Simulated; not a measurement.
# SrB6, r2SCAN: a self-consistent calculation at fixed positions

Program: an electronic-structure code (development build), plane waves with its own PAW datasets. The cell is a slab in vacuum. It was generated, and needn't be a real material.

## Input

Lengths are in Å, energies in eV and positions fractional. Keys for the starting density, mixing and convergence are left out.

```yaml
crystal:
  lattice:
    - [9.268354, 0.0, 0.0]
    - [0.014957, 4.219708, 0.0]
    - [0.0, 0.0, 9.414529]
  atoms:
    - { symbol: Sr, position: [0.853714, 0.996205, 0.07179] }
    - { symbol: B, position: [0.086335, 0.534176, 0.080175] }
    - { symbol: B, position: [0.615679, 0.513738, 0.082381] }
    - { symbol: B, position: [0.160042, 0.190379, 0.170081] }
    - { symbol: B, position: [0.164636, 0.83752, 0.154081] }
    - { symbol: B, position: [0.267737, 0.517051, 0.102375] }
    - { symbol: B, position: [0.419683, 0.53766, 0.023685] }
kpoints:
  mp_grid: { grid: [2, 4, 1], shift: [0.0, 0.5, 0.0] }
magnetization:
  spin_polarized: false
scf:
  occupations: { method: gaussian, width: 0.017 }
  lower_state_search: "off"
hamiltonian:
  pseudopotentials: { kind: paw }
  xc: r2scan
basis:
  ecutwfc: 500
```

## Result

- Free energy: -4485.0142 eV per cell, -640.7163 eV per atom (its zero depends on the PAW datasets)
- Energy extrapolated to zero smearing: -4485.0142 eV per cell
- Valence electrons: 28
- k-points at the start of the run: 4
- Spin: not polarised

Electrons near each atom are the smooth valence density's integral over a sphere (radii in Å: Sr 1.40, B 1.15). The spheres may overlap, only waves up to 11 Å⁻¹ are summed, and the values aren't ionic charges.

| Atom | Electrons |
|---|---|
| Sr 1 | 7.95 |
| B 2 | 3.07 |
| B 3 | 2.23 |
| B 4 | 3.03 |
| B 5 | 3.30 |
| B 6 | 3.34 |
| B 7 | 2.60 |

Long-wave Fourier components of the smooth valence density, as its integral over the cell times exp(-iG·r), in electrons:

| h k l | d, Å | Re | Im |
|---|---|---|---|
| 0 0 1 | 9.415 | 20.8 | -13.5 |
| 1 0 0 | 9.268 | 5.68 | -1.50 |
| 1 0 1 | 6.605 | 1.28 | -3.56 |
| 1 0 -1 | 6.605 | 5.98 | 4.61 |
| 0 0 2 | 4.707 | 7.37 | -16.1 |
| 2 0 0 | 4.634 | -3.23 | 0.78 |
| 0 1 0 | 4.220 | 0.02 | 1.29 |
| 1 0 2 | 4.197 | -0.88 | -1.25 |
| 1 0 -2 | 4.197 | 0.94 | 7.93 |
| 2 0 1 | 4.158 | -3.49 | 4.82 |
| 2 0 -1 | 4.158 | -0.34 | -0.33 |
| 0 1 1 | 3.851 | 0.07 | 0.45 |
| 0 1 -1 | 3.851 | -0.65 | 2.01 |
| 1 1 0 | 3.846 | 6.07 | 5.30 |

This state isn't known to be the ground state.
